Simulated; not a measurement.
# TiS2Li, HSE06: a self-consistent calculation at fixed positions

Program: an electronic-structure code (development build), plane waves with its own PAW datasets. The cell is strained, with displaced atoms. It was generated, and needn't be a real material.

## Input

Lengths are in Å, energies in eV and positions fractional. Keys for the starting density, mixing and convergence are left out.

```yaml
crystal:
  lattice:
    - [1.668289, 2.819145, -0.060086]
    - [-1.765782, 2.875432, -0.003081]
    - [-0.101979, -0.065241, 6.360195]
  atoms:
    - { symbol: Ti, position: [0.953328, 0.995175, 0.994063], spin: 1.0 }
    - { symbol: S, position: [0.359423, 0.354319, 0.236415] }
    - { symbol: S, position: [0.651324, 0.676372, 0.762852] }
    - { symbol: Li, position: [0.016772, 0.97874, 0.493323] }
kpoints:
  mp_grid: { grid: [6, 6, 3], shift: [0, 0, 0] }
magnetization:
  spin_polarized: true
scf:
  occupations: { method: fermi_dirac }
hamiltonian:
  pseudopotentials: { kind: paw }
  xc: hse06
basis:
  ecutwfc: 420
```

## Result

- Free energy: -4514.7928 eV per cell, -1128.6982 eV per atom (its zero depends on the PAW datasets)
- Energy extrapolated to zero smearing: -4514.7913 eV per cell
- Valence electrons: 27
- k-points at the start of the run: 56
- Spin: collinear
- Total spin moment of the cell: about 1.0 μB

Electrons near each atom are the smooth valence density's integral over a sphere (radii in Å: Ti 1.40, S 1.32, Li 1.40). The spheres may overlap, only waves up to 11 Å⁻¹ are summed, and the values aren't ionic charges. The spin moments are the program's own, from other spheres that don't overlap.

| Atom | Electrons | Spin moment, μB |
|---|---|---|
| Ti 1 | 11.09 | 0.68 |
| S 2 | 5.52 | 0.00 |
| S 3 | 5.56 | 0.00 |
| Li 4 | 2.82 | 0.00 |

Long-wave Fourier components of the smooth valence density, as its integral over the cell times exp(-iG·r), in electrons:

| h k l | d, Å | Re | Im |
|---|---|---|---|
| 0 0 1 | 6.356 | 8.72 | 0.27 |
| 0 0 2 | 3.178 | 3.53 | 0.70 |
| 0 1 0 | 2.984 | 6.28 | 0.76 |
| 1 0 0 | 2.895 | 5.51 | 1.98 |
| 1 1 0 | 2.846 | 6.73 | 2.53 |
| 0 1 1 | 2.719 | 0.99 | 0.53 |
| 0 1 -1 | 2.683 | 8.31 | -0.55 |
| 1 0 -1 | 2.675 | 7.82 | 1.83 |
| 1 1 -1 | 2.619 | 0.60 | 2.41 |
| 1 0 1 | 2.597 | 1.00 | 2.32 |
| 1 1 1 | 2.576 | 7.73 | 1.67 |
| 0 1 2 | 2.194 | 7.63 | 0.82 |
| 1 0 -2 | 2.183 | 8.45 | 0.76 |
| 0 1 -2 | 2.157 | 8.28 | -0.32 |

This state isn't known to be the ground state. A hybrid can settle in a wrong state on a partly filled d or f shell, so these values are doubtful.
